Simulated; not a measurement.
# Cl16Li12Co2Ir, a composed functional: a self-consistent calculation at fixed positions

Program: an electronic-structure code (development build), plane waves with its own PAW datasets. The cell is a crystal's, with a point defect. It was generated, and needn't be a real material.

## Input

Lengths are in Å, energies in eV and positions fractional. Keys for the starting density, mixing and convergence are left out.

```yaml
crystal:
  lattice:
    - [-5.229568, 10.449144, 5.08653]
    - [5.294764, -0.057779, 5.267284]
    - [5.203187, 5.194483, 0.033797]
  atoms:
    - { symbol: Cl, position: [0.368082, 0.642574, 0.216657] }
    - { symbol: Cl, position: [0.870359, 0.085809, 0.27213] }
    - { symbol: Cl, position: [0.118869, 0.893821, 0.238374] }
    - { symbol: Cl, position: [0.630982, 0.369856, 0.226541] }
    - { symbol: Cl, position: [0.098183, 0.892215, 0.746411] }
    - { symbol: Cl, position: [0.61667, 0.386702, 0.745009] }
    - { symbol: Cl, position: [0.373574, 0.601799, 0.744857] }
    - { symbol: Cl, position: [0.88284, 0.14625, 0.749953] }
    - { symbol: Cl, position: [0.132685, 0.361082, 0.742599] }
    - { symbol: Cl, position: [0.620475, 0.835753, 0.782849] }
    - { symbol: Cl, position: [0.405044, 0.14431, 0.219537] }
    - { symbol: Cl, position: [0.880634, 0.653833, 0.240521] }
    - { symbol: Cl, position: [0.136437, 0.35644, 0.23834] }
    - { symbol: Cl, position: [0.612797, 0.869948, 0.289504] }
    - { symbol: Cl, position: [0.374576, 0.12375, 0.769854] }
    - { symbol: Cl, position: [0.882569, 0.57661, 0.765235] }
    - { symbol: Li, position: [0.242691, 0.272132, 0.990467] }
    - { symbol: Li, position: [0.758677, 0.734035, 0.996385] }
    - { symbol: Li, position: [0.270574, 0.275704, 0.475416] }
    - { symbol: Li, position: [0.754094, 0.749895, 0.485133] }
    - { symbol: Li, position: [0.98209, 0.544494, 0.525858] }
    - { symbol: Li, position: [0.494963, 0.994467, 0.454187] }
    - { symbol: Li, position: [0.977193, 0.498752, 0.999422] }
    - { symbol: Li, position: [0.490535, 0.978745, 0.034845] }
    - { symbol: Li, position: [0.260894, 0.743389, 0.012652] }
    - { symbol: Li, position: [0.746579, 0.275098, 0.013081] }
    - { symbol: Li, position: [0.010643, 0.012513, 0.498183] }
    - { symbol: Li, position: [0.512357, 0.496551, 0.532827] }
    - { symbol: Co, position: [0.00994, 0.980153, 0.993642] }
    - { symbol: Co, position: [0.500468, 0.494014, 0.000535] }
    - { symbol: Ir, position: [0.684385, 0.148972, 0.544404] }
kpoints:
  mp_grid: { grid: [2, 3, 3], shift: [0.0, 0.5, 0.5] }
magnetization:
  spin_polarized: false
scf:
  occupations: { method: fermi_dirac }
  lower_state_search: "off"
hamiltonian:
  pseudopotentials: { kind: paw }
  xc: { exchange: pbe, correlation: none }
basis:
  ecutwfc: 420
```

## Result

- Free energy: -41440.0268 eV per cell, -1336.7751 eV per atom (its zero depends on the PAW datasets)
- Energy extrapolated to zero smearing: -41439.8193 eV per cell
- Valence electrons: 199
- k-points at the start of the run: 10
- Spin: not polarised

Electrons near each atom are the smooth valence density's integral over a sphere (radii in Å: Cl 1.28, Li 1.40, Co 1.39, Ir 1.40). The spheres may overlap, only waves up to 11 Å⁻¹ are summed, and the values aren't ionic charges.

| Atom | Electrons |
|---|---|
| Cl 1 | 6.27 |
| Cl 2 | 6.22 |
| Cl 3 | 6.24 |
| Cl 4 | 6.34 |
| Cl 5 | 6.29 |
| Cl 6 | 6.26 |
| Cl 7 | 6.24 |
| Cl 8 | 6.19 |
| Cl 9 | 6.21 |
| Cl 10 | 6.63 |
| Cl 11 | 6.31 |
| Cl 12 | 6.26 |
| Cl 13 | 6.25 |
| Cl 14 | 6.29 |
| Cl 15 | 6.24 |
| Cl 16 | 6.35 |
| Li 17 | 2.81 |
| Li 18 | 2.50 |
| Li 19 | 2.54 |
| Li 20 | 2.72 |
| Li 21 | 3.09 |
| Li 22 | 3.01 |
| Li 23 | 2.64 |
| Li 24 | 2.73 |
| Li 25 | 2.71 |
| Li 26 | 2.83 |
| Li 27 | 2.79 |
| Li 28 | 2.82 |
| Co 29 | 16.30 |
| Co 30 | 16.25 |
| Ir 31 | 16.04 |

Long-wave Fourier components of the smooth valence density, as its integral over the cell times exp(-iG·r), in electrons:

| h k l | d, Å | Re | Im |
|---|---|---|---|
| 1 0 0 | 11.961 | -7.15 | 14.4 |
| 0 1 0 | 6.347 | 7.17 | -11.3 |
| 0 1 1 | 6.321 | -4.64 | 7.91 |
| 1 0 1 | 6.284 | 0.64 | -14.6 |
| 1 -1 0 | 6.120 | 21.4 | -1.21 |
| 1 1 1 | 6.031 | 24.9 | -8.47 |
| 2 0 0 | 5.981 | 26.0 | -10.7 |
| 0 0 1 | 5.979 | 20.8 | 3.92 |
| 1 -1 -1 | 5.231 | 34.4 | -7.50 |
| 2 0 1 | 5.223 | 32.4 | 10.2 |
| 1 1 0 | 5.204 | 28.4 | 12.6 |
| 2 -1 0 | 4.848 | 8.71 | -20.1 |
| 2 1 1 | 4.771 | 12.0 | -3.48 |
| 1 0 -1 | 4.735 | 6.51 | -15.8 |

This state isn't known to be the ground state.
